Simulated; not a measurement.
# V2Rb2Br6, PBE: a self-consistent calculation at fixed positions

Program: an electronic-structure code (development build), plane waves with its own PAW datasets. The cell is disordered. It was generated, and needn't be a real material.

## Input

Lengths are in Å, energies in eV and positions fractional. Keys for the starting density, mixing and convergence are left out.

```yaml
crystal:
  lattice:
    - [7.370626, 0.442362, 0.151077]
    - [-0.621549, 6.865211, 0.250973]
    - [1.534946, 0.488332, 6.261426]
  atoms:
    - { symbol: V, position: [0.423049, 0.699789, 0.478212] }
    - { symbol: V, position: [0.231221, 0.274999, 0.96135] }
    - { symbol: Rb, position: [0.929018, 0.978318, 0.425474] }
    - { symbol: Rb, position: [0.668605, 0.559106, 0.904444] }
    - { symbol: Br, position: [0.485177, 0.982882, 0.084374] }
    - { symbol: Br, position: [0.859228, 0.11461, 0.933158] }
    - { symbol: Br, position: [0.213471, 0.669558, 0.120524] }
    - { symbol: Br, position: [0.098601, 0.407803, 0.553288] }
    - { symbol: Br, position: [0.453879, 0.2648, 0.503512] }
    - { symbol: Br, position: [0.804214, 0.485305, 0.370702] }
kpoints:
  mp_grid: { grid: [3, 3, 3], shift: [0.0, 0.0, 0.5] }
magnetization:
  spin_polarized: false
scf:
  occupations: { method: fermi_dirac }
  lower_state_search: "off"
hamiltonian:
  pseudopotentials: { kind: paw }
  xc: pbe
basis:
  ecutwfc: 420
```

## Result

- Free energy: -29056.9252 eV per cell, -2905.6925 eV per atom (its zero depends on the PAW datasets)
- Energy extrapolated to zero smearing: -29056.5359 eV per cell
- Valence electrons: 86
- k-points at the start of the run: 14
- Spin: not polarised

Electrons near each atom are the smooth valence density's integral over a sphere (radii in Å: V 1.40, Rb 1.40, Br 1.40). The spheres may overlap, only waves up to 11 Å⁻¹ are summed, and the values aren't ionic charges.

| Atom | Electrons |
|---|---|
| V 1 | 11.48 |
| V 2 | 11.47 |
| Rb 3 | 7.46 |
| Rb 4 | 7.46 |
| Br 5 | 6.05 |
| Br 6 | 6.07 |
| Br 7 | 6.04 |
| Br 8 | 6.07 |
| Br 9 | 6.04 |
| Br 10 | 6.07 |

Long-wave Fourier components of the smooth valence density, as its integral over the cell times exp(-iG·r), in electrons:

| h k l | d, Å | Re | Im |
|---|---|---|---|
| 1 0 0 | 7.118 | -5.48 | -8.50 |
| 0 1 0 | 6.860 | -9.01 | -4.60 |
| 0 0 1 | 6.209 | -1.36 | -4.65 |
| 1 0 1 | 5.449 | 1.10 | -2.38 |
| 1 -1 0 | 5.081 | 7.25 | 13.3 |
| 0 1 1 | 4.852 | 13.6 | -13.4 |
| 1 1 0 | 4.809 | -0.15 | -6.26 |
| 0 1 -1 | 4.390 | -3.27 | -7.15 |
| 1 1 1 | 4.366 | -10.1 | -4.00 |
| 1 -1 1 | 4.175 | 1.99 | 5.02 |
| 1 0 -1 | 4.164 | 2.86 | -2.95 |
| 1 -1 -1 | 3.728 | 5.30 | -11.4 |
| 2 0 0 | 3.559 | -2.19 | 8.78 |
| 2 0 1 | 3.516 | -14.5 | -17.0 |

This state isn't known to be the ground state.
